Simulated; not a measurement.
# Sm2Ni6, a composed functional: a self-consistent calculation at fixed positions

Program: an electronic-structure code (development build), plane waves with its own PAW datasets. The cell is a known structure type with other elements put in, at an estimated volume. It was generated, and needn't be a real material.

## Input

Lengths are in Å, energies in eV and positions fractional. Keys for the starting density, mixing and convergence are left out.

```yaml
crystal:
  lattice:
    - [5.759122, 0.0, 0.0]
    - [0.0, 4.470815, 0.0]
    - [0.0, 0.0, 4.562644]
  atoms:
    - { symbol: Sm, position: [0.0, 0.0, 0.655] }
    - { symbol: Sm, position: [0.5, 0.5, 0.345] }
    - { symbol: Ni, position: [0.0, 0.5, 0.345] }
    - { symbol: Ni, position: [0.5, 0.0, 0.655] }
    - { symbol: Ni, position: [0.25, 0.0, 0.155] }
    - { symbol: Ni, position: [0.75, 0.0, 0.155] }
    - { symbol: Ni, position: [0.75, 0.5, 0.845] }
    - { symbol: Ni, position: [0.25, 0.5, 0.845] }
kpoints:
  mp_grid: { grid: [3, 4, 4], shift: [0.0, 0.0, 0.5] }
magnetization:
  spin_polarized: false
scf:
  occupations: { method: fermi_dirac, width: 0.0171 }
  lower_state_search: "off"
hamiltonian:
  pseudopotentials: { kind: paw }
  xc: { exchange: { rpbe: 0.23, slater: 0.77 }, correlation: lda }
basis:
  ecutwfc: 420
```

## Result

- Free energy: -50996.5776 eV per cell, -6374.5722 eV per atom (its zero depends on the PAW datasets)
- Energy extrapolated to zero smearing: -50996.5398 eV per cell
- Valence electrons: 140
- k-points at the start of the run: 12
- Spin: not polarised

Electrons near each atom are the smooth valence density's integral over a sphere (radii in Å: Sm 1.40, Ni 1.38). The spheres may overlap, only waves up to 11 Å⁻¹ are summed, and the values aren't ionic charges.

| Atom | Electrons |
|---|---|
| Sm 1 | 14.06 |
| Sm 2 | 14.06 |
| Ni 3 | 17.62 |
| Ni 4 | 17.62 |
| Ni 5 | 17.62 |
| Ni 6 | 17.62 |
| Ni 7 | 17.62 |
| Ni 8 | 17.62 |

Long-wave Fourier components of the smooth valence density, as its integral over the cell times exp(-iG·r), in electrons:

| h k l | d, Å | Re | Im |
|---|---|---|---|
| 0 0 1 | 4.563 | 4.38 | 0.00 |
| 1 0 1 | 3.576 | 0.00 | -7.53 |
| 1 0 -1 | 3.576 | 0.00 | 7.53 |
| 1 1 0 | 3.532 | -9.18 | 0.00 |
| 1 -1 0 | 3.532 | -9.18 | 0.00 |
| 0 1 1 | 3.193 | 0.00 | -8.03 |
| 0 1 -1 | 3.193 | 0.00 | 8.03 |
| 2 0 0 | 2.880 | -10.0 | 0.00 |
| 1 1 1 | 2.793 | 5.76 | 0.00 |
| 1 1 -1 | 2.793 | 5.76 | 0.00 |
| 1 -1 1 | 2.793 | 5.76 | 0.00 |
| 1 -1 -1 | 2.793 | 5.76 | 0.00 |
| 2 0 1 | 2.435 | -48.5 | 0.00 |
| 2 0 -1 | 2.435 | -48.5 | 0.00 |

This state isn't known to be the ground state.
